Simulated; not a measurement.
# CoCs2F6, a composed functional: a self-consistent calculation at fixed positions

Program: an electronic-structure code (development build), plane waves with its own PAW datasets. The cell is a known structure type with other elements put in, at an estimated volume. It was generated, and needn't be a real material.

## Input

Lengths are in Å, energies in eV and positions fractional. Keys for the starting density, mixing and convergence are left out.

```yaml
crystal:
  lattice:
    - [3.026392, 5.241864, 0.0]
    - [-3.026392, 5.241864, 0.0]
    - [0.0, 0.0, 4.85891]
  atoms:
    - { symbol: Co, position: [0.0, 0.0, 0.5] }
    - { symbol: Cs, position: [0.6667, 0.6666, 0.20338] }
    - { symbol: Cs, position: [0.3333, 0.3334, 0.79662] }
    - { symbol: F, position: [0.15652, 0.15648, 0.2798] }
    - { symbol: F, position: [0.687, 0.15652, 0.2798] }
    - { symbol: F, position: [0.15648, 0.687, 0.2798] }
    - { symbol: F, position: [0.313, 0.84352, 0.7202] }
    - { symbol: F, position: [0.84352, 0.84348, 0.7202] }
    - { symbol: F, position: [0.84348, 0.313, 0.7202] }
kpoints:
  mp_grid: { grid: [4, 4, 4], shift: [0.0, 0.0, 0.0] }
magnetization:
  spin_polarized: false
scf:
  occupations: { method: fermi_dirac }
  lower_state_search: "off"
hamiltonian:
  pseudopotentials: { kind: paw }
  xc:
    exchange: { pbe: { weight: 1.0, kappa: 1.142, mu: 0.2517 } }
    correlation: lda
basis:
  ecutwfc: 420
```

## Result

- Free energy: -21651.0434 eV per cell, -2405.6715 eV per atom (its zero depends on the PAW datasets)
- Energy extrapolated to zero smearing: -21650.9132 eV per cell
- Valence electrons: 77
- k-points at the start of the run: 24
- Spin: not polarised

Electrons near each atom are the smooth valence density's integral over a sphere (radii in Å: Co 1.39, Cs 1.40, F 0.96). The spheres may overlap, only waves up to 11 Å⁻¹ are summed, and the values aren't ionic charges.

| Atom | Electrons |
|---|---|
| Co 1 | 16.85 |
| Cs 2 | 6.76 |
| Cs 3 | 6.76 |
| F 4 | 6.65 |
| F 5 | 6.65 |
| F 6 | 6.65 |
| F 7 | 6.65 |
| F 8 | 6.65 |
| F 9 | 6.65 |

Long-wave Fourier components of the smooth valence density, as the integral over the cell of the density times exp(-iG·r), in electrons:

| h k l | d, Å | Re | Im |
|---|---|---|---|
| 0 1 0 | 5.242 | 18.2 | 0.00 |
| 1 0 0 | 5.242 | 18.2 | 0.00 |
| 1 1 0 | 5.242 | 18.2 | 0.00 |
| 0 0 1 | 4.859 | -18.4 | 0.00 |
| 0 1 1 | 3.563 | -17.8 | 0.00 |
| 0 1 -1 | 3.563 | -14.0 | 0.00 |
| 1 0 1 | 3.563 | -17.8 | 0.00 |
| 1 0 -1 | 3.563 | -14.0 | 0.00 |
| 1 1 1 | 3.563 | -14.0 | 0.00 |
| 1 1 -1 | 3.563 | -17.8 | 0.00 |
| 1 -1 0 | 3.026 | 7.82 | -0.01 |
| 1 2 0 | 3.026 | 7.82 | -0.01 |
| 2 1 0 | 3.026 | 7.82 | 0.01 |
| 0 2 0 | 2.621 | -5.64 | 0.00 |

This state isn't known to be the ground state. Spin polarisation was switched off, and a magnetic state may lie much lower.
